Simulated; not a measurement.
# AgHg2Cr, LDA: a self-consistent calculation at fixed positions

Program: an electronic-structure code (development build), plane waves with its own PAW datasets. The cell is a known structure type with other elements put in, at an estimated volume. It was generated, and needn't be a real material.

## Input

Lengths are in Å, energies in eV and positions fractional. Keys for the starting density, mixing and convergence are left out.

```yaml
crystal:
  lattice:
    - [4.059822, 0.0, 0.0]
    - [0.0, 4.059822, 0.0]
    - [0.0, 0.0, 3.971778]
  atoms:
    - { symbol: Ag, position: [0.0, 0.0, 0.0] }
    - { symbol: Hg, position: [0.0, 0.5, 0.5] }
    - { symbol: Hg, position: [0.5, 0.0, 0.5] }
    - { symbol: Cr, position: [0.5, 0.5, 0.0] }
kpoints:
  mp_grid: { grid: [5, 5, 5], shift: [0.5, 0.5, 0.0] }
magnetization:
  spin_polarized: false
scf:
  occupations: { method: fermi_dirac }
  lower_state_search: "off"
hamiltonian:
  pseudopotentials: { kind: paw }
  xc: lda
basis:
  ecutwfc: 420
```

## Result

- Free energy: -37823.9864 eV per cell, -9455.9966 eV per atom (its zero depends on the PAW datasets)
- Energy extrapolated to zero smearing: -37823.9171 eV per cell
- Valence electrons: 73
- k-points at the start of the run: 18
- Spin: not polarised

Electrons near each atom are the smooth valence density's integral over a sphere (radii in Å: Ag 1.40, Hg 1.40, Cr 1.40). The spheres may overlap, only waves up to 11 Å⁻¹ are summed, and the values aren't ionic charges.

| Atom | Electrons |
|---|---|
| Ag 1 | 18.28 |
| Hg 2 | 18.84 |
| Hg 3 | 18.84 |
| Cr 4 | 13.18 |

Long-wave Fourier components of the smooth valence density, as its integral over the cell times exp(-iG·r), in electrons:

| h k l | d, Å | Re | Im |
|---|---|---|---|
| 0 1 0 | 4.060 | 3.95 | 0.00 |
| 1 0 0 | 4.060 | 3.95 | 0.00 |
| 0 0 1 | 3.972 | -4.30 | 0.00 |
| 1 1 0 | 2.871 | -2.77 | 0.00 |
| 1 -1 0 | 2.871 | -2.77 | 0.00 |
| 0 1 1 | 2.839 | 3.11 | 0.00 |
| 0 1 -1 | 2.839 | 3.11 | 0.00 |
| 1 0 1 | 2.839 | 3.11 | 0.00 |
| 1 0 -1 | 2.839 | 3.11 | 0.00 |
| 1 1 1 | 2.327 | 36.8 | 0.00 |
| 1 1 -1 | 2.327 | 36.8 | 0.00 |
| 1 -1 1 | 2.327 | 36.8 | 0.00 |
| 1 -1 -1 | 2.327 | 36.8 | 0.00 |
| 0 2 0 | 2.030 | 31.0 | 0.00 |

This state isn't known to be the ground state.
